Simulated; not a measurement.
# VO2Li, a composed functional: a self-consistent calculation at fixed positions

Program: an electronic-structure code (development build), plane waves with its own PAW datasets. The cell is strained, with displaced atoms. It was generated, and needn't be a real material.

## Input

Lengths are in Å, energies in eV and positions fractional. Keys for the starting density, mixing and convergence are left out.

```yaml
crystal:
  lattice:
    - [2.787808, 0.029701, -0.039443]
    - [-1.368182, 2.487444, 0.032687]
    - [-1.453789, 0.845231, 4.778344]
  atoms:
    - { symbol: V, position: [0.503819, 0.51077, 0.489642], spin: 2.0 }
    - { symbol: O, position: [0.216782, 0.720899, 0.726164] }
    - { symbol: O, position: [0.762132, 0.226763, 0.284274] }
    - { symbol: Li, position: [0.03341, 0.015397, 0.01649] }
kpoints:
  mp_grid: { grid: [7, 7, 4], shift: [0, 0, 0] }
magnetization:
  spin_polarized: true
scf:
  occupations: { method: fermi_dirac, width: 0.1213 }
hamiltonian:
  pseudopotentials: { kind: paw }
  xc:
    exchange: pbe
    correlation: pbe
    exx: [{ coeff: 0.326, omega: 0.787 }, { coeff: 0.076 }]
basis:
  ecutwfc: 420
```

## Result

- Free energy: -4254.5166 eV per cell, -1063.6291 eV per atom (its zero depends on the PAW datasets)
- Energy extrapolated to zero smearing: -4254.5165 eV per cell
- Valence electrons: 28
- k-points at the start of the run: 99
- Spin: collinear
- Total spin moment of the cell: about 2.0 μB

Electrons near each atom are the smooth valence density's integral over a sphere (radii in Å: V 1.40, O 0.95, Li 1.40). The spheres may overlap, only waves up to 11 Å⁻¹ are summed, and the values aren't ionic charges. The spin moments are the program's own, from other spheres that don't overlap.

| Atom | Electrons | Spin moment, μB |
|---|---|---|
| V 1 | 13.59 | 1.44 |
| O 2 | 5.85 | 0.04 |
| O 3 | 5.93 | 0.04 |
| Li 4 | 3.51 | 0.00 |

Long-wave Fourier components of the smooth valence density, as its integral over the cell times exp(-iG·r), in electrons:

| h k l | d, Å | Re | Im |
|---|---|---|---|
| 0 0 1 | 4.753 | -10.1 | -0.82 |
| 0 1 0 | 2.459 | -5.49 | 0.27 |
| 1 0 0 | 2.413 | -4.22 | -0.11 |
| 1 -1 -1 | 2.391 | -4.76 | 0.09 |
| 0 0 2 | 2.376 | 1.47 | 1.04 |
| 0 1 1 | 2.369 | 1.13 | -1.34 |
| 1 0 -1 | 2.337 | 0.98 | -1.52 |
| 1 -1 0 | 2.265 | 1.07 | 0.80 |
| 0 1 -1 | 2.037 | 13.4 | 0.46 |
| 1 -1 -2 | 2.027 | 13.4 | -0.56 |
| 1 0 1 | 2.004 | 13.0 | -0.03 |
| 0 1 2 | 1.891 | -1.92 | -0.55 |
| 1 0 -2 | 1.880 | -2.66 | 0.98 |
| 1 -1 1 | 1.815 | -2.14 | -1.06 |

This state isn't known to be the ground state.
